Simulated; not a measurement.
# CuLi2Sb, a composed functional: a self-consistent calculation at fixed positions

Program: an electronic-structure code (development build), plane waves with its own PAW datasets. The cell is a known structure type with other elements put in, at an estimated volume. It was generated, and needn't be a real material.

## Input

Lengths are in Å, energies in eV and positions fractional. Keys for the starting density, mixing and convergence are left out.

```yaml
crystal:
  lattice:
    - [0.0, 3.109129, 3.109129]
    - [3.109129, 0.0, 3.109129]
    - [3.109129, 3.109129, 0.0]
  atoms:
    - { symbol: Cu, position: [0.75, 0.75, 0.75] }
    - { symbol: Li, position: [0.5, 0.5, 0.5] }
    - { symbol: Sb, position: [0.0, 0.0, 0.0] }
    - { symbol: Li, position: [0.25, 0.25, 0.25] }
kpoints:
  mp_grid: { grid: [5, 5, 5], shift: [0.0, 0.0, 0.0] }
magnetization:
  spin_polarized: false
scf:
  occupations: { method: fermi_dirac }
  lower_state_search: "off"
hamiltonian:
  pseudopotentials: { kind: paw }
  xc: { exchange: { rpbe: 0.69, pbe: 0.31 }, correlation: pbe }
basis:
  ecutwfc: 420
```

## Result

- Free energy: -13531.2023 eV per cell, -3382.8006 eV per atom (its zero depends on the PAW datasets)
- Energy extrapolated to zero smearing: -13531.2004 eV per cell
- Valence electrons: 40
- k-points at the start of the run: 10
- Spin: not polarised

Electrons near each atom are the smooth valence density's integral over a sphere (radii in Å: Cu 1.40, Li 1.40, Sb 1.40). The spheres may overlap, only waves up to 11 Å⁻¹ are summed, and the values aren't ionic charges.

| Atom | Electrons |
|---|---|
| Cu 1 | 18.57 |
| Li 2 | 2.72 |
| Sb 3 | 13.25 |
| Li 4 | 2.96 |

Long-wave Fourier components of the smooth valence density, as its integral over the cell times exp(-iG·r), in electrons:

| h k l | d, Å | Re | Im |
|---|---|---|---|
| 0 0 1 | 3.590 | 8.17 | 13.6 |
| 0 1 0 | 3.590 | 8.17 | 13.6 |
| 1 0 0 | 3.590 | 8.17 | 13.6 |
| 1 1 1 | 3.590 | 8.17 | -13.6 |
| 0 1 1 | 3.109 | -5.64 | 0.00 |
| 1 0 1 | 3.109 | -5.64 | 0.00 |
| 1 1 0 | 3.109 | -5.64 | 0.00 |
| 0 1 -1 | 2.199 | 21.8 | 0.00 |
| 1 0 -1 | 2.199 | 21.8 | 0.00 |
| 1 1 2 | 2.199 | 21.8 | 0.00 |
| 1 2 1 | 2.199 | 21.8 | 0.00 |
| 1 -1 0 | 2.199 | 21.8 | 0.00 |
| 2 1 1 | 2.199 | 21.8 | 0.00 |
| 0 1 2 | 1.875 | 3.91 | -9.33 |

This state isn't known to be the ground state.
